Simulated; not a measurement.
# Yb2Si4, HSE06: a self-consistent calculation at fixed positions

Program: an electronic-structure code (development build), plane waves with its own PAW datasets. The cell is a known structure type with other elements put in, at an estimated volume. It was generated, and needn't be a real material.

## Input

Lengths are in Å, energies in eV and positions fractional. Keys for the starting density, mixing and convergence are left out.

```yaml
crystal:
  lattice:
    - [0.0, 3.90822614, 0.0]
    - [3.90822614, 0.0, 0.0]
    - [1.95411257, 1.95411257, -7.05214555]
  atoms:
    - { symbol: Yb, position: [0.0, 0.0, 0.0], spin: 1.0 }
    - { symbol: Yb, position: [0.75, 0.25, 0.5], spin: 1.0 }
    - { symbol: Si, position: [0.41, 0.41, 0.18] }
    - { symbol: Si, position: [0.16, 0.66, 0.68] }
    - { symbol: Si, position: [0.34, 0.84, 0.32] }
    - { symbol: Si, position: [0.59, 0.59, 0.82] }
kpoints:
  mp_grid: { grid: [3, 3, 2], shift: [0, 0, 0] }
magnetization:
  spin_polarized: true
scf:
  occupations: { method: fermi_dirac }
hamiltonian:
  pseudopotentials: { kind: paw }
  xc: hse06
basis:
  ecutwfc: 420
```

## Result

The hybrid ran on the mesh above. Its free energy and density were then corrected to a 5×5×3 mesh, by adding the change that a PBE run showed between the two meshes.

- Free energy: -30134.3207 eV per cell, -5022.3868 eV per atom (its zero depends on the PAW datasets)
- Valence electrons: 64
- k-points at the start of the run: 8
- Spin: collinear, with every site's spin moment under 0.01 μB

Electrons near each atom are the smooth valence density's integral over a sphere (radii in Å: Yb 1.40, Si 1.40). The spheres may overlap, only waves up to 11 Å⁻¹ are summed, and the values aren't ionic charges.

| Atom | Electrons |
|---|---|
| Yb 1 | 22.23 |
| Yb 2 | 22.23 |
| Si 3 | 3.75 |
| Si 4 | 3.75 |
| Si 5 | 3.75 |
| Si 6 | 3.75 |

Long-wave Fourier components of the smooth valence density, as its integral over the cell times exp(-iG·r), in electrons:

| h k l | d, Å | Re | Im |
|---|---|---|---|
| 0 1 0 | 3.766 | 15.6 | -15.6 |
| 0 1 1 | 3.766 | 15.6 | 15.6 |
| 1 0 0 | 3.766 | 15.6 | 15.6 |
| 1 0 1 | 3.766 | 15.6 | -15.6 |
| 0 0 2 | 3.526 | 31.8 | 0.00 |
| 0 1 2 | 3.005 | 16.8 | -16.8 |
| 0 1 -1 | 3.005 | 16.8 | 16.8 |
| 1 0 2 | 3.005 | 16.8 | 16.8 |
| 1 0 -1 | 3.005 | 16.8 | -16.8 |
| 1 1 0 | 2.573 | 30.8 | 0.00 |
| 1 -1 1 | 2.573 | 30.8 | 0.00 |
| 1 -1 -1 | 2.573 | 30.8 | 0.00 |
| 1 1 2 | 2.573 | 30.8 | 0.00 |
| 0 1 3 | 2.287 | 14.2 | 14.2 |

This state isn't known to be the ground state.
